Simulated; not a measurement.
# Tl2Cr2, PBE: a self-consistent calculation at fixed positions

Program: an electronic-structure code (development build), plane waves with its own PAW datasets. The cell is a known structure type with other elements put in, at an estimated volume. It was generated, and needn't be a real material.

## Input

Lengths are in Å, energies in eV and positions fractional. Keys for the starting density, mixing and convergence are left out.

```yaml
crystal:
  lattice:
    - [2.080988, 3.604373, 0.0]
    - [-2.080988, 3.604373, 0.0]
    - [0.0, 0.0, 5.844907]
  atoms:
    - { symbol: Tl, position: [0.3333, 0.3334, 0.25] }
    - { symbol: Tl, position: [0.6666, 0.6667, 0.75] }
    - { symbol: Cr, position: [0.0, 0.0, 0.0], spin: 1.72, spin_axis: [-0.61, 0.75422, 0.243] }
    - { symbol: Cr, position: [0.0, 0.0, 0.5], spin: 1.72, spin_axis: [-0.3712, -0.91783, -0.1407] }
kpoints:
  mp_grid: { grid: [5, 5, 3], shift: [0.0, 0.0, 0.0] }
magnetization:
  noncollinear: true
  spin_orbit: false
scf:
  occupations: { method: methfessel_paxton, width: 0.0269 }
hamiltonian:
  pseudopotentials: { kind: paw }
  xc: pbe
basis:
  ecutwfc: 420
```

## Result

The moments were held by a constraint that the input above leaves out: spin_locking {"lock_directions": true}.

- Free energy: -29640.4858 eV per cell, -7410.1215 eV per atom (its zero depends on the PAW datasets)
- Energy extrapolated to zero smearing: -29640.4859 eV per cell
- Valence electrons: 54
- k-points at the start of the run: 18
- Spin: spinor wavefunctions
- Total spin moment of the cell: about (-4.1, -0.7, 0.4) μB

Electrons near each atom are the smooth valence density's integral over a sphere (radii in Å: Tl 1.40, Cr 1.40). The spheres may overlap, only waves up to 11 Å⁻¹ are summed, and the values aren't ionic charges. The spin moments are the program's own, under a smooth weight round each atom that overlaps its neighbours', so an atom can show some of a neighbour's spin and they needn't add up to the total.

| Atom | Electrons | Spin moment (x, y, z), μB |
|---|---|---|
| Tl 1 | 11.44 | -0.05, -0.01, 0.01 |
| Tl 2 | 11.44 | -0.05, -0.01, 0.01 |
| Cr 3 | 13.11 | -2.02, 2.48, 0.80 |
| Cr 4 | 13.11 | -1.23, -3.02, -0.46 |

Long-wave Fourier components of the smooth valence density, as its integral over the cell times exp(-iG·r), in electrons:

| h k l | d, Å | Re | Im |
|---|---|---|---|
| 1 0 0 | 3.604 | 12.7 | 0.00 |
| 0 1 0 | 3.604 | 12.7 | 0.00 |
| 1 1 0 | 3.604 | 12.7 | 0.00 |
| 1 0 1 | 3.068 | -12.2 | 0.00 |
| 1 0 -1 | 3.068 | 12.2 | 0.00 |
| 0 1 1 | 3.068 | -12.2 | 0.00 |
| 0 1 -1 | 3.068 | 12.2 | 0.00 |
| 1 1 1 | 3.068 | 12.2 | 0.00 |
| 1 1 -1 | 3.068 | -12.2 | 0.00 |
| 0 0 2 | 2.922 | 4.90 | 0.00 |
| 0 1 2 | 2.270 | 19.8 | 0.00 |
| 0 1 -2 | 2.270 | 19.8 | 0.00 |
| 1 0 2 | 2.270 | 19.8 | 0.00 |
| 1 0 -2 | 2.270 | 19.8 | 0.00 |
